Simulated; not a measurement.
# Si4Nb4Ir4, PBE: a self-consistent calculation at fixed positions

Program: an electronic-structure code (development build), plane waves with its own PAW datasets. The cell is a known structure type with other elements put in, then strained and with its atoms displaced. It was generated, and needn't be a real material.

## Input

Lengths are in Å, energies in eV and positions fractional. Keys for the starting density, mixing and convergence are left out.

```yaml
crystal:
  lattice:
    - [6.454494, -0.011363, -0.006114]
    - [-0.006743, 3.849337, 0.036639]
    - [-0.006963, 0.070317, 7.486436]
  atoms:
    - { symbol: Si, position: [0.736635, 0.246224, 0.383943] }
    - { symbol: Si, position: [0.745182, 0.767389, 0.873373] }
    - { symbol: Si, position: [0.21591, 0.24509, 0.119354] }
    - { symbol: Si, position: [0.277597, 0.743145, 0.612973] }
    - { symbol: Nb, position: [0.99798, 0.252882, 0.681995] }
    - { symbol: Nb, position: [0.551698, 0.74572, 0.161732] }
    - { symbol: Nb, position: [0.470523, 0.21925, 0.837782] }
    - { symbol: Nb, position: [0.009209, 0.75543, 0.312182] }
    - { symbol: Ir, position: [0.370645, 0.249358, 0.429299] }
    - { symbol: Ir, position: [0.158468, 0.771146, 0.946524] }
    - { symbol: Ir, position: [0.878954, 0.245973, 0.044377] }
    - { symbol: Ir, position: [0.635011, 0.741682, 0.549957] }
kpoints:
  mp_grid: { grid: [3, 5, 3], shift: [0.5, 0.0, 0.5] }
magnetization:
  spin_polarized: false
scf:
  occupations: { method: fermi_dirac }
  lower_state_search: "off"
hamiltonian:
  pseudopotentials: { kind: paw }
  xc: pbe
basis:
  ecutwfc: 420
```

## Result

- Free energy: -68502.1558 eV per cell, -5708.5130 eV per atom (its zero depends on the PAW datasets)
- Energy extrapolated to zero smearing: -68502.0788 eV per cell
- Valence electrons: 136
- k-points at the start of the run: 23
- Spin: not polarised

Electrons near each atom are the smooth valence density's integral over a sphere (radii in Å: Si 1.40, Nb 1.40, Ir 1.40). The spheres may overlap, only waves up to 11 Å⁻¹ are summed, and the values aren't ionic charges.

| Atom | Electrons |
|---|---|
| Si 1 | 4.11 |
| Si 2 | 4.00 |
| Si 3 | 4.38 |
| Si 4 | 4.03 |
| Nb 5 | 11.21 |
| Nb 6 | 11.29 |
| Nb 7 | 11.34 |
| Nb 8 | 11.28 |
| Ir 9 | 16.24 |
| Ir 10 | 16.32 |
| Ir 11 | 16.37 |
| Ir 12 | 16.32 |

Long-wave Fourier components of the smooth valence density, as the integral over the cell of the density times exp(-iG·r), in electrons:

| h k l | d, Å | Re | Im |
|---|---|---|---|
| 0 0 1 | 7.485 | 3.51 | -1.14 |
| 1 0 0 | 6.455 | -0.71 | -0.80 |
| 1 0 -1 | 4.893 | 14.3 | -1.70 |
| 1 0 1 | 4.884 | 19.0 | -1.77 |
| 0 1 0 | 3.849 | 3.16 | 0.01 |
| 0 0 2 | 3.743 | 18.5 | 2.95 |
| 0 1 1 | 3.450 | 11.2 | 0.79 |
| 0 1 -1 | 3.397 | -5.05 | -1.85 |
| 1 -1 0 | 3.311 | 2.98 | 0.47 |
| 1 1 0 | 3.301 | -2.52 | -3.71 |
| 1 0 -2 | 3.240 | -21.6 | 3.32 |
| 1 0 2 | 3.235 | 15.6 | -2.41 |
| 2 0 0 | 3.227 | 16.3 | -1.90 |
| 1 -1 -1 | 3.047 | -21.1 | 4.50 |

This state isn't known to be the ground state.
